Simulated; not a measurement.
# Fe4C4O12, PBE: a self-consistent calculation at fixed positions

Program: an electronic-structure code (development build), plane waves with its own PAW datasets. The cell matches entry 9016709 of the Crystallography Open Database, at 0.985 times its volume per atom.

## Input

Lengths are in Å, energies in eV and positions fractional. Keys for the starting density, mixing and convergence are left out.

```yaml
crystal:
  lattice:
    - [0.0, 2.49742797, 8.27719438]
    - [4.32567492, 0.0, 0.0]
    - [0.0, -2.49742797, 4.13859719]
  atoms:
    - { symbol: Fe, position: [0.0, 0.0, 0.0] }
    - { symbol: Fe, position: [0.5, 0.5, 0.0] }
    - { symbol: Fe, position: [0.0, 0.5, 0.5] }
    - { symbol: Fe, position: [0.5, 0.0, 0.5] }
    - { symbol: C, position: [0.25, 0.0, 0.25] }
    - { symbol: C, position: [0.75, 0.5, 0.25] }
    - { symbol: C, position: [0.25, 0.5, 0.75] }
    - { symbol: C, position: [0.75, 0.0, 0.75] }
    - { symbol: O, position: [0.25, 0.2896, 0.25] }
    - { symbol: O, position: [0.75, 0.7896, 0.25] }
    - { symbol: O, position: [0.3948, 0.8552, 0.9604] }
    - { symbol: O, position: [0.8948, 0.3552, 0.9604] }
    - { symbol: O, position: [0.1052, 0.8552, 0.5396] }
    - { symbol: O, position: [0.6052, 0.3552, 0.5396] }
    - { symbol: O, position: [0.25, 0.2104, 0.75] }
    - { symbol: O, position: [0.75, 0.7104, 0.75] }
    - { symbol: O, position: [0.1052, 0.6448, 0.0396] }
    - { symbol: O, position: [0.6052, 0.1448, 0.0396] }
    - { symbol: O, position: [0.3948, 0.6448, 0.4604] }
    - { symbol: O, position: [0.8948, 0.1448, 0.4604] }
kpoints:
  mp_grid: { grid: [3, 4, 5], shift: [0.5, 0.5, 0.5] }
magnetization:
  spin_polarized: false
scf:
  occupations: { method: fermi_dirac, width: 0.1221 }
hamiltonian:
  pseudopotentials: { kind: paw }
  xc: pbe
basis:
  ecutwfc: 420
```

## Result

- Free energy: -25720.6296 eV per cell, -1286.0315 eV per atom (its zero depends on the PAW datasets)
- Energy extrapolated to zero smearing: -25720.6116 eV per cell
- Valence electrons: 152
- k-points at the start of the run: 16
- Spin: not polarised

Electrons near each atom are the smooth valence density's integral over a sphere (radii in Å: Fe 1.40, C 1.06, O 0.95). The spheres may overlap, only waves up to 11 Å⁻¹ are summed, and the values aren't ionic charges.

| Atom | Electrons |
|---|---|
| Fe 1 | 17.73 |
| Fe 2 | 17.73 |
| Fe 3 | 17.73 |
| Fe 4 | 17.73 |
| C 5 | 6.45 |
| C 6 | 6.45 |
| C 7 | 6.45 |
| C 8 | 6.45 |
| O 9 | 6.17 |
| O 10 | 6.17 |
| O 11 | 6.17 |
| O 12 | 6.17 |
| O 13 | 6.17 |
| O 14 | 6.17 |
| O 15 | 6.17 |
| O 16 | 6.17 |
| O 17 | 6.17 |
| O 18 | 6.17 |
| O 19 | 6.17 |
| O 20 | 6.17 |

Long-wave Fourier components of the smooth valence density, as its integral over the cell times exp(-iG·r), in electrons:

| h k l | d, Å | Re | Im |
|---|---|---|---|
| 1 1 1 | 3.207 | 29.3 | 0.00 |
| 1 -1 1 | 3.207 | 29.3 | 0.00 |
| 2 0 0 | 3.207 | 29.3 | 0.00 |
| 3 1 1 | 2.390 | 53.2 | 0.00 |
| 3 -1 1 | 2.390 | 53.2 | 0.00 |
| 2 0 2 | 2.390 | 53.2 | 0.00 |
| 0 2 0 | 2.163 | 23.2 | 0.00 |
| 1 1 -1 | 2.163 | 23.2 | 0.00 |
| 1 -1 -1 | 2.163 | 23.2 | 0.00 |
| 4 0 2 | 2.069 | -8.03 | 0.00 |
| 2 2 1 | 1.917 | -27.8 | 0.00 |
| 2 -2 1 | 1.917 | 27.8 | 0.00 |
| 1 1 2 | 1.917 | 27.8 | 0.00 |
| 1 -1 2 | 1.917 | -27.8 | 0.00 |

This state isn't known to be the ground state.
